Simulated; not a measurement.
# EuKNi2, PBE: a self-consistent calculation at fixed positions

Program: an electronic-structure code (development build), plane waves with its own PAW datasets. The cell is a known structure type with other elements put in, at an estimated volume. It was generated, and needn't be a real material.

## Input

Lengths are in Å, energies in eV and positions fractional. Keys for the starting density, mixing and convergence are left out.

```yaml
crystal:
  lattice:
    - [3.888187, 0.0, 0.0]
    - [-1.944094, 3.36727, 0.0]
    - [-1.944094, 1.122423, 6.901155]
  atoms:
    - { symbol: Eu, position: [0.5, 0.5, 0.5] }
    - { symbol: K, position: [0.0, 0.0, 0.0] }
    - { symbol: Ni, position: [0.23536, 0.76464, 0.70608] }
    - { symbol: Ni, position: [0.76464, 0.23536, 0.29392] }
kpoints:
  mp_grid: { grid: [5, 5, 3], shift: [0.0, 0.0, 0.0] }
magnetization:
  spin_polarized: false
scf:
  occupations: { method: fermi_dirac }
  lower_state_search: "off"
hamiltonian:
  pseudopotentials: { kind: paw }
  xc: pbe
basis:
  ecutwfc: 420
```

## Result

- Free energy: -21975.2028 eV per cell, -5493.8007 eV per atom (its zero depends on the PAW datasets)
- Energy extrapolated to zero smearing: -21974.7943 eV per cell
- Valence electrons: 62
- k-points at the start of the run: 24
- Spin: not polarised

Electrons near each atom are the smooth valence density's integral over a sphere (radii in Å: Eu 1.40, K 1.40, Ni 1.38). The spheres may overlap, only waves up to 11 Å⁻¹ are summed, and the values aren't ionic charges.

| Atom | Electrons |
|---|---|
| Eu 1 | 15.03 |
| K 2 | 7.91 |
| Ni 3 | 17.49 |
| Ni 4 | 17.49 |

Long-wave Fourier components of the smooth valence density, as its integral over the cell times exp(-iG·r), in electrons:

| h k l | d, Å | Re | Im |
|---|---|---|---|
| 0 0 1 | 6.901 | -16.4 | 0.00 |
| 0 0 2 | 3.451 | -8.25 | 0.00 |
| 0 1 0 | 3.324 | -2.31 | 0.00 |
| 1 -1 -1 | 3.324 | -2.31 | 0.00 |
| 1 0 0 | 3.324 | -2.31 | 0.00 |
| 0 1 1 | 3.202 | -12.1 | 0.00 |
| 1 0 -1 | 3.202 | -12.1 | 0.00 |
| 1 -1 0 | 3.202 | -12.1 | 0.00 |
| 0 1 -1 | 2.822 | 38.5 | 0.00 |
| 1 0 1 | 2.822 | 38.5 | 0.00 |
| 1 -1 -2 | 2.822 | 38.5 | 0.00 |
| 1 0 -2 | 2.612 | 7.34 | 0.00 |
| 1 -1 1 | 2.612 | 7.34 | 0.00 |
| 0 1 2 | 2.612 | 7.34 | 0.00 |

This state isn't known to be the ground state.
